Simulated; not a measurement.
# ScCrCl6, r2SCAN: a self-consistent calculation at fixed positions

Program: an electronic-structure code (development build), plane waves with its own PAW datasets. The cell is a known structure type with other elements put in, then strained and with its atoms displaced. It was generated, and needn't be a real material.

## Input

Lengths are in Å, energies in eV and positions fractional. Keys for the starting density, mixing and convergence are left out.

```yaml
crystal:
  lattice:
    - [-0.00195, 7.169633, 0.000472]
    - [7.173546, -0.00195, -0.001769]
    - [3.587148, 3.583482, -5.470994]
  atoms:
    - { symbol: Sc, position: [0.027422, 0.001767, 0.972636] }
    - { symbol: Cr, position: [0.522434, 0.518445, 0.001] }
    - { symbol: Cl, position: [0.288804, 0.238073, 0.028331] }
    - { symbol: Cl, position: [0.219367, 0.775906, 0.019687] }
    - { symbol: Cl, position: [0.774069, 0.707819, 0.00906] }
    - { symbol: Cl, position: [0.769446, 0.298321, 0.994351] }
    - { symbol: Cl, position: [0.232782, 0.216823, 0.528809] }
    - { symbol: Cl, position: [0.783076, 0.763925, 0.485447] }
kpoints:
  mp_grid: { grid: [3, 3, 4], shift: [0.5, 0.0, 0.5] }
magnetization:
  spin_polarized: false
scf:
  occupations: { method: fermi_dirac }
  lower_state_search: "off"
hamiltonian:
  pseudopotentials: { kind: paw }
  xc: r2scan
basis:
  ecutwfc: 500
```

## Result

- Free energy: -12033.3495 eV per cell, -1504.1687 eV per atom (its zero depends on the PAW datasets)
- Energy extrapolated to zero smearing: -12033.1553 eV per cell
- Valence electrons: 67
- k-points at the start of the run: 18
- Spin: not polarised

Electrons near each atom are the smooth valence density's integral over a sphere (radii in Å: Sc 1.40, Cr 1.40, Cl 1.28). The spheres may overlap, only waves up to 11 Å⁻¹ are summed, and the values aren't ionic charges.

| Atom | Electrons |
|---|---|
| Sc 1 | 9.52 |
| Cr 2 | 12.73 |
| Cl 3 | 6.15 |
| Cl 4 | 6.31 |
| Cl 5 | 6.23 |
| Cl 6 | 6.19 |
| Cl 7 | 6.19 |
| Cl 8 | 6.13 |

Long-wave Fourier components of the smooth valence density, as its integral over the cell times exp(-iG·r), in electrons:

| h k l | d, Å | Re | Im |
|---|---|---|---|
| 0 1 1 | 6.000 | -5.08 | 2.64 |
| 0 1 0 | 5.998 | -3.24 | 1.36 |
| 1 0 0 | 5.997 | 0.00 | 0.30 |
| 1 0 1 | 5.996 | -3.58 | 2.14 |
| 0 0 1 | 5.470 | 31.4 | 0.14 |
| 1 -1 0 | 5.072 | 30.4 | -9.90 |
| 1 1 1 | 5.070 | 30.3 | -4.49 |
| 1 -1 -1 | 3.720 | 8.36 | -7.10 |
| 1 1 2 | 3.719 | 8.22 | -1.05 |
| 1 -1 1 | 3.719 | 7.80 | -5.12 |
| 1 1 0 | 3.718 | 8.10 | -5.53 |
| 0 2 1 | 3.587 | 9.57 | 1.91 |
| 2 0 1 | 3.585 | 9.12 | -1.55 |
| 0 1 2 | 3.252 | -5.43 | 3.38 |

This state isn't known to be the ground state.
